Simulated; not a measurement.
# Ni2Ga4Nd2, PBE: a self-consistent calculation at fixed positions

Program: an electronic-structure code (development build), plane waves with its own PAW datasets. The cell is strained, with displaced atoms. It was generated, and needn't be a real material.

## Input

Lengths are in Å, energies in eV and positions fractional. Keys for the starting density, mixing and convergence are left out.

```yaml
crystal:
  lattice:
    - [4.2461, -0.011418, -0.005501]
    - [2.14697, -8.579803, -0.18461]
    - [0.005423, -0.085587, -4.131097]
  atoms:
    - { symbol: Ni, position: [0.432731, 0.200271, 0.524846], spin: 2.0 }
    - { symbol: Ni, position: [0.611, 0.820381, 0.56195], spin: 2.0 }
    - { symbol: Ga, position: [0.039349, 0.990084, 0.472236] }
    - { symbol: Nd, position: [0.08415, 0.744967, 0.038546], spin: 3.0 }
    - { symbol: Nd, position: [0.841344, 0.273299, 0.994797], spin: 3.0 }
    - { symbol: Ga, position: [0.252914, 0.429218, 0.474135] }
    - { symbol: Ga, position: [0.682864, 0.582777, 0.474002] }
    - { symbol: Ga, position: [0.534532, 0.011834, 0.008491] }
kpoints:
  mp_grid: { grid: [5, 2, 4], shift: [0.5, 0.0, 0.0] }
magnetization:
  spin_polarized: true
scf:
  occupations: { method: fermi_dirac }
hamiltonian:
  pseudopotentials: { kind: paw }
  xc: pbe
basis:
  ecutwfc: 420
```

## Result

- Free energy: -41475.7397 eV per cell, -5184.4675 eV per atom (its zero depends on the PAW datasets)
- Energy extrapolated to zero smearing: -41475.5600 eV per cell
- Valence electrons: 116
- k-points at the start of the run: 22
- Spin: collinear
- Total spin moment of the cell: about 6.8 μB

Electrons near each atom are the smooth valence density's integral over a sphere (radii in Å: Ni 1.38, Ga 1.40, Nd 1.40). The spheres may overlap, only waves up to 11 Å⁻¹ are summed, and the values aren't ionic charges. The spin moments are the program's own, from other spheres that don't overlap.

| Atom | Electrons | Spin moment, μB |
|---|---|---|
| Ni 1 | 17.98 | -0.01 |
| Ni 2 | 17.93 | -0.01 |
| Ga 3 | 12.11 | 0.01 |
| Nd 4 | 11.65 | 3.11 |
| Nd 5 | 11.59 | 3.16 |
| Ga 6 | 12.66 | 0.00 |
| Ga 7 | 12.43 | 0.00 |
| Ga 8 | 12.15 | 0.01 |

Long-wave Fourier components of the smooth valence density, as its integral over the cell times exp(-iG·r), in electrons:

| h k l | d, Å | Re | Im |
|---|---|---|---|
| 0 1 0 | 8.568 | 13.3 | -0.02 |
| 0 2 0 | 4.284 | -7.60 | 3.90 |
| 0 0 1 | 4.128 | -32.3 | 0.54 |
| 1 1 0 | 4.127 | -18.3 | 7.22 |
| 1 0 0 | 4.116 | -17.7 | 5.38 |
| 0 1 1 | 3.782 | 5.59 | 3.15 |
| 0 1 -1 | 3.660 | 6.44 | -4.41 |
| 1 2 0 | 3.417 | 8.24 | 0.51 |
| 1 -1 0 | 3.399 | 6.27 | -2.27 |
| 0 2 1 | 3.037 | -6.79 | -9.55 |
| 1 1 1 | 2.937 | 17.0 | -5.45 |
| 1 0 -1 | 2.926 | 20.6 | 12.0 |
| 0 2 -1 | 2.912 | -0.43 | 5.22 |
| 1 0 1 | 2.904 | 13.0 | -2.90 |

This state isn't known to be the ground state. An open f shell has many self-consistent states, and a run often ends in a higher one.
